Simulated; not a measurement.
# I, PBE: a self-consistent calculation at fixed positions

Program: an electronic-structure code (development build), plane waves with its own PAW datasets. The system is an isolated atom, molecule or cluster in a periodic box.

## Input

Lengths are in Å, energies in eV and positions fractional. Keys for the starting density, mixing and convergence are left out.

```yaml
crystal:
  lattice:
    - [9.012972, 0.0, 0.0]
    - [0.0, 6.28728, 0.0]
    - [0.0, 0.0, 7.291537]
  atoms:
    - { symbol: I, position: [0.743107, 0.481285, 0.429124] }
kpoints:
  mp_grid: { grid: [1, 1, 1], shift: [0.0, 0.0, 0.0] }
magnetization:
  spin_polarized: false
scf:
  occupations: { method: fermi_dirac }
  lower_state_search: "off"
hamiltonian:
  pseudopotentials: { kind: paw }
  xc: pbe
basis:
  ecutwfc: 420
```

## Result

- Free energy: -7511.6075 eV per cell, -7511.6075 eV per atom (its zero depends on the PAW datasets)
- Energy extrapolated to zero smearing: -7511.4724 eV per cell
- Valence electrons: 17
- k-points at the start of the run: 1
- Spin: not polarised

Electrons near each atom are the smooth valence density's integral over a sphere (radii in Å: I 1.40). The spheres may overlap, only waves up to 11 Å⁻¹ are summed, and the values aren't ionic charges.

| Atom | Electrons |
|---|---|
| I 1 | 14.89 |

Long-wave Fourier components of the smooth valence density, as its integral over the cell times exp(-iG·r), in electrons:

| h k l | d, Å | Re | Im |
|---|---|---|---|
| 1 0 0 | 9.013 | -0.69 | 15.8 |
| 0 0 1 | 7.292 | -13.8 | -6.59 |
| 0 1 0 | 6.287 | -14.7 | -1.74 |
| 1 0 1 | 5.669 | 6.73 | -12.7 |
| 1 0 -1 | 5.669 | -5.61 | -13.2 |
| 1 1 0 | 5.157 | 2.23 | -13.7 |
| 1 -1 0 | 5.157 | -1.03 | -13.9 |
| 0 1 1 | 4.762 | 11.4 | 7.18 |
| 0 1 -1 | 4.762 | 12.7 | -4.33 |
| 2 0 0 | 4.506 | -13.0 | -1.13 |
| 1 1 1 | 4.210 | -7.23 | 10.4 |
| 1 1 -1 | 4.210 | 3.56 | 12.2 |
| 1 -1 1 | 4.210 | -4.60 | 11.8 |
| 1 -1 -1 | 4.210 | 6.30 | 11.0 |

This state isn't known to be the ground state.
